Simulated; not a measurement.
# Yb2B4C4, r2SCAN: a self-consistent calculation at fixed positions

Program: an electronic-structure code (development build), plane waves with its own PAW datasets. The cell is a known structure type with other elements put in, then strained and with its atoms displaced. It was generated, and needn't be a real material.

## Input

Lengths are in Å, energies in eV and positions fractional. Keys for the starting density, mixing and convergence are left out.

```yaml
crystal:
  lattice:
    - [5.162398, 0.04138, 0.058343]
    - [0.04138, 5.254387, -0.076182]
    - [0.042755, -0.055828, 3.674717]
  atoms:
    - { symbol: Yb, position: [0.984184, 0.003827, 0.996343] }
    - { symbol: Yb, position: [0.502824, 0.495161, 0.988179] }
    - { symbol: B, position: [0.361994, 0.864978, 0.496717] }
    - { symbol: B, position: [0.132673, 0.364665, 0.501073] }
    - { symbol: B, position: [0.642911, 0.129208, 0.506049] }
    - { symbol: B, position: [0.857798, 0.632087, 0.500101] }
    - { symbol: C, position: [0.175853, 0.65386, 0.496806] }
    - { symbol: C, position: [0.337472, 0.165361, 0.503912] }
    - { symbol: C, position: [0.843997, 0.333739, 0.501454] }
    - { symbol: C, position: [0.661499, 0.842086, 0.503387] }
kpoints:
  mp_grid: { grid: [4, 4, 5], shift: [0.0, 0.0, 0.0] }
magnetization:
  spin_polarized: false
scf:
  occupations: { method: fermi_dirac }
  lower_state_search: standard
hamiltonian:
  pseudopotentials: { kind: paw }
  xc: r2scan
basis:
  ecutwfc: 500
```

## Result

- Free energy: -29249.0346 eV per cell, -2924.9035 eV per atom (its zero depends on the PAW datasets)
- Energy extrapolated to zero smearing: -29248.9354 eV per cell
- Valence electrons: 76
- k-points at the start of the run: 42
- Spin: not polarised

Electrons near each atom are the smooth valence density's integral over a sphere (radii in Å: Yb 1.40, B 1.15, C 1.06). The spheres may overlap, only waves up to 11 Å⁻¹ are summed, and the values aren't ionic charges.

| Atom | Electrons |
|---|---|
| Yb 1 | 22.15 |
| Yb 2 | 22.15 |
| B 3 | 4.03 |
| B 4 | 4.21 |
| B 5 | 4.09 |
| B 6 | 3.90 |
| C 7 | 4.42 |
| C 8 | 4.43 |
| C 9 | 4.51 |
| C 10 | 4.53 |

Long-wave Fourier components of the smooth valence density, as the integral over the cell of the density times exp(-iG·r), in electrons:

| h k l | d, Å | Re | Im |
|---|---|---|---|
| 0 1 0 | 5.252 | -0.01 | -1.34 |
| 1 0 0 | 5.161 | -0.19 | 2.31 |
| 1 1 0 | 3.712 | 30.5 | 1.55 |
| 0 0 1 | 3.673 | 17.6 | 1.94 |
| 1 -1 0 | 3.651 | 30.1 | 2.17 |
| 0 1 -1 | 3.053 | -0.12 | 0.02 |
| 1 0 1 | 3.026 | -0.14 | 1.09 |
| 0 1 1 | 2.968 | 0.24 | -1.48 |
| 1 0 -1 | 2.960 | 0.21 | 2.92 |
| 1 -1 1 | 2.639 | 34.4 | 2.05 |
| 0 2 0 | 2.626 | 25.8 | 0.13 |
| 1 1 -1 | 2.616 | 34.2 | 0.03 |
| 1 1 1 | 2.605 | 34.0 | 2.72 |
| 2 0 0 | 2.580 | 24.7 | 2.64 |

This state isn't known to be the ground state.
